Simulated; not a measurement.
# Ca3Li3Pb3, a composed functional: a self-consistent calculation at fixed positions

Program: an electronic-structure code (development build), plane waves with its own PAW datasets. The cell is strained, with displaced atoms. It was generated, and needn't be a real material.

## Input

Lengths are in Å, energies in eV and positions fractional. Keys for the starting density, mixing and convergence are left out.

```yaml
crystal:
  lattice:
    - [2.473807, 4.338817, 0.001342]
    - [-2.423661, 4.309865, 0.035516]
    - [-0.076136, 0.047409, 10.654015]
  atoms:
    - { symbol: Ca, position: [0.992604, 0.001863, 0.331337] }
    - { symbol: Ca, position: [0.995652, 0.997449, 0.66826] }
    - { symbol: Ca, position: [0.008355, 0.986994, 0.993002] }
    - { symbol: Li, position: [0.67387, 0.663569, 0.207108] }
    - { symbol: Li, position: [0.670051, 0.666587, 0.796688] }
    - { symbol: Li, position: [0.333196, 0.331644, 0.498064] }
    - { symbol: Pb, position: [0.324942, 0.347662, 0.14689] }
    - { symbol: Pb, position: [0.336178, 0.337225, 0.844468] }
    - { symbol: Pb, position: [0.676276, 0.667986, 0.501473] }
kpoints:
  mp_grid: { grid: [4, 4, 2], shift: [0.5, 0.5, 0.5] }
magnetization:
  spin_polarized: false
scf:
  occupations: { method: fermi_dirac, width: 0.0201 }
  lower_state_search: "off"
hamiltonian:
  pseudopotentials: { kind: paw }
  xc: { exchange: r2scan, correlation: pbe }
basis:
  ecutwfc: 500
```

## Result

- Free energy: -41842.8759 eV per cell, -4649.2084 eV per atom (its zero depends on the PAW datasets)
- Energy extrapolated to zero smearing: -41842.8730 eV per cell
- Valence electrons: 81
- k-points at the start of the run: 16
- Spin: not polarised

Electrons near each atom are the smooth valence density's integral over a sphere (radii in Å: Ca 1.40, Li 1.40, Pb 1.40). The spheres may overlap, only waves up to 11 Å⁻¹ are summed, and the values aren't ionic charges.

| Atom | Electrons |
|---|---|
| Ca 1 | 8.38 |
| Ca 2 | 8.39 |
| Ca 3 | 8.41 |
| Li 4 | 2.65 |
| Li 5 | 2.67 |
| Li 6 | 2.65 |
| Pb 7 | 12.15 |
| Pb 8 | 12.17 |
| Pb 9 | 12.19 |

Long-wave Fourier components of the smooth valence density, as its integral over the cell times exp(-iG·r), in electrons:

| h k l | d, Å | Re | Im |
|---|---|---|---|
| 0 0 1 | 10.653 | 1.05 | 0.89 |
| 0 0 2 | 5.327 | 2.00 | 0.22 |
| 1 1 0 | 4.324 | 2.73 | 8.39 |
| 1 0 0 | 4.283 | 3.72 | -6.38 |
| 0 1 0 | 4.240 | 1.81 | -5.46 |
| 1 1 1 | 4.019 | 0.56 | 15.4 |
| 1 1 -1 | 3.994 | 1.08 | 15.0 |
| 1 0 -1 | 3.985 | -0.50 | -15.8 |
| 1 0 1 | 3.963 | -0.37 | -16.6 |
| 0 1 1 | 3.962 | -0.57 | -13.8 |
| 0 1 -1 | 3.917 | -1.05 | -14.8 |
| 0 0 3 | 3.551 | -12.1 | -0.24 |
| 1 1 2 | 3.372 | -1.52 | -6.68 |
| 1 0 -2 | 3.351 | -0.28 | 6.92 |

This state isn't known to be the ground state.
